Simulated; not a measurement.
# AgO2Fe, PBE0: a self-consistent calculation at fixed positions

Program: an electronic-structure code (development build), plane waves with its own PAW datasets. The cell matches entry 4331398 of the Crystallography Open Database, at 1.023 times its volume per atom.

## Input

Lengths are in Å, energies in eV and positions fractional. Keys for the starting density, mixing and convergence are left out.

```yaml
crystal:
  lattice:
    - [1.5309169, 0.88387266, 6.24302379]
    - [-1.5309169, 0.88387266, 6.24302379]
    - [0.0, -1.7677554, 6.24302379]
  atoms:
    - { symbol: Ag, position: [0.0, 0.0, 0.0] }
    - { symbol: O, position: [0.1112, 0.1112, 0.1112] }
    - { symbol: O, position: [0.8888, 0.8888, 0.8888] }
    - { symbol: Fe, position: [0.5, 0.5, 0.5], spin: 4.0 }
kpoints:
  mp_grid: { grid: [7, 7, 7], shift: [0, 0, 0] }
magnetization:
  spin_polarized: true
scf:
  occupations: { method: fermi_dirac }
hamiltonian:
  pseudopotentials: { kind: paw }
  xc: pbe0
basis:
  ecutwfc: 420
```

## Result

- Free energy: -13206.4596 eV per cell, -3301.6149 eV per atom (its zero depends on the PAW datasets)
- Energy extrapolated to zero smearing: -13206.4596 eV per cell
- Valence electrons: 47
- k-points at the start of the run: 44
- Spin: collinear
- Total spin moment of the cell: about 5.0 μB

Electrons near each atom are the smooth valence density's integral over a sphere (radii in Å: Ag 1.40, O 0.95, Fe 1.40). The spheres may overlap, only waves up to 11 Å⁻¹ are summed, and the values aren't ionic charges. The spin moments are the program's own, from other spheres that don't overlap.

| Atom | Electrons | Spin moment, μB |
|---|---|---|
| Ag 1 | 18.13 | 0.02 |
| O 2 | 5.74 | 0.29 |
| O 3 | 5.74 | 0.29 |
| Fe 4 | 15.58 | 4.08 |

Long-wave Fourier components of the smooth valence density, as its integral over the cell times exp(-iG·r), in electrons:

| h k l | d, Å | Re | Im |
|---|---|---|---|
| 1 1 1 | 6.243 | -3.00 | 0.00 |
| 2 2 2 | 3.122 | 19.8 | 0.00 |
| 0 0 1 | 2.625 | 7.34 | 0.00 |
| 1 0 0 | 2.625 | 7.34 | 0.00 |
| 0 1 0 | 2.625 | 7.34 | 0.00 |
| 1 0 1 | 2.551 | 22.5 | 0.00 |
| 1 1 0 | 2.551 | 22.5 | 0.00 |
| 0 1 1 | 2.551 | 22.5 | 0.00 |
| 2 1 1 | 2.307 | 12.6 | 0.00 |
| 1 1 2 | 2.307 | 12.6 | 0.00 |
| 1 2 1 | 2.307 | 12.6 | 0.00 |
| 2 1 2 | 2.164 | -5.90 | 0.00 |
| 2 2 1 | 2.164 | -5.90 | 0.00 |
| 1 2 2 | 2.164 | -5.90 | 0.00 |

This state isn't known to be the ground state. A hybrid can settle in a wrong state on a partly filled d or f shell, so these values are doubtful.
